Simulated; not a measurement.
# Sc3RuNC3, a composed functional: a self-consistent calculation at fixed positions

Program: an electronic-structure code (development build), plane waves with its own PAW datasets. The cell is a crystal's, with a point defect. It was generated, and needn't be a real material.

## Input

Lengths are in Å, energies in eV and positions fractional. Keys for the starting density, mixing and convergence are left out.

```yaml
crystal:
  lattice:
    - [0.003122, 4.471678, 0.010498]
    - [3.334154, 0.002303, -0.007083]
    - [1.681884, 2.222509, -6.194893]
  atoms:
    - { symbol: Sc, position: [0.499214, 0.997446, 0.977154] }
    - { symbol: Sc, position: [0.193919, 0.168191, 0.634569] }
    - { symbol: Sc, position: [0.810105, 0.771851, 0.39172] }
    - { symbol: Ru, position: [0.016758, 0.518662, 0.002746] }
    - { symbol: "N", position: [0.543652, 0.3575, 0.250439] }
    - { symbol: C, position: [0.218162, 0.408205, 0.244152] }
    - { symbol: C, position: [0.444891, 0.627636, 0.747352] }
    - { symbol: C, position: [0.779829, 0.63215, 0.726083] }
kpoints:
  mp_grid: { grid: [3, 4, 2], shift: [0, 0, 0] }
magnetization:
  spin_polarized: false
scf:
  occupations: { method: gaussian, width: 0.0108 }
hamiltonian:
  pseudopotentials: { kind: paw }
  xc:
    exchange: pbe
    correlation: pbe
    exx: [{ coeff: 0.353, omega: 1.019 }, { coeff: 0.103 }]
basis:
  ecutwfc: 420
```

## Result

The hybrid ran on the mesh above. Its free energy and density were then corrected to a 4×6×3 mesh, by adding the change that a PBE run showed between the two meshes.

- Free energy: -13430.5729 eV per cell, -1678.8216 eV per atom (its zero depends on the PAW datasets)
- Valence electrons: 66
- k-points at the start of the run: 14
- Spin: not polarised

Electrons near each atom are the smooth valence density's integral over a sphere (radii in Å: Sc 1.40, Ru 1.40, N 1.02, C 1.06). The spheres may overlap, only waves up to 11 Å⁻¹ are summed, and the values aren't ionic charges.

| Atom | Electrons |
|---|---|
| Sc 1 | 9.96 |
| Sc 2 | 9.84 |
| Sc 3 | 9.83 |
| Ru 4 | 15.59 |
| N 5 | 5.03 |
| C 6 | 4.09 |
| C 7 | 4.27 |
| C 8 | 4.12 |

Long-wave Fourier components of the smooth valence density, as its integral over the cell times exp(-iG·r), in electrons:

| h k l | d, Å | Re | Im |
|---|---|---|---|
| 0 0 1 | 6.197 | 9.40 | 1.23 |
| 1 0 0 | 4.213 | 4.43 | -1.37 |
| 1 0 1 | 4.200 | 6.61 | -2.86 |
| 0 1 1 | 3.223 | -5.42 | 3.52 |
| 0 1 0 | 3.216 | -7.04 | 1.80 |
| 0 0 2 | 3.098 | 6.13 | 0.47 |
| 1 0 -1 | 3.042 | -5.21 | -2.20 |
| 1 0 2 | 3.027 | -2.87 | -1.31 |
| 1 1 1 | 2.675 | 2.82 | 1.54 |
| 1 -1 0 | 2.671 | 0.86 | -2.91 |
| 0 1 2 | 2.600 | -6.56 | 3.75 |
| 0 1 -1 | 2.589 | -5.63 | -3.57 |
| 1 -1 -1 | 2.458 | -19.2 | 1.51 |
| 1 1 2 | 2.456 | -20.9 | -0.35 |

This state isn't known to be the ground state.
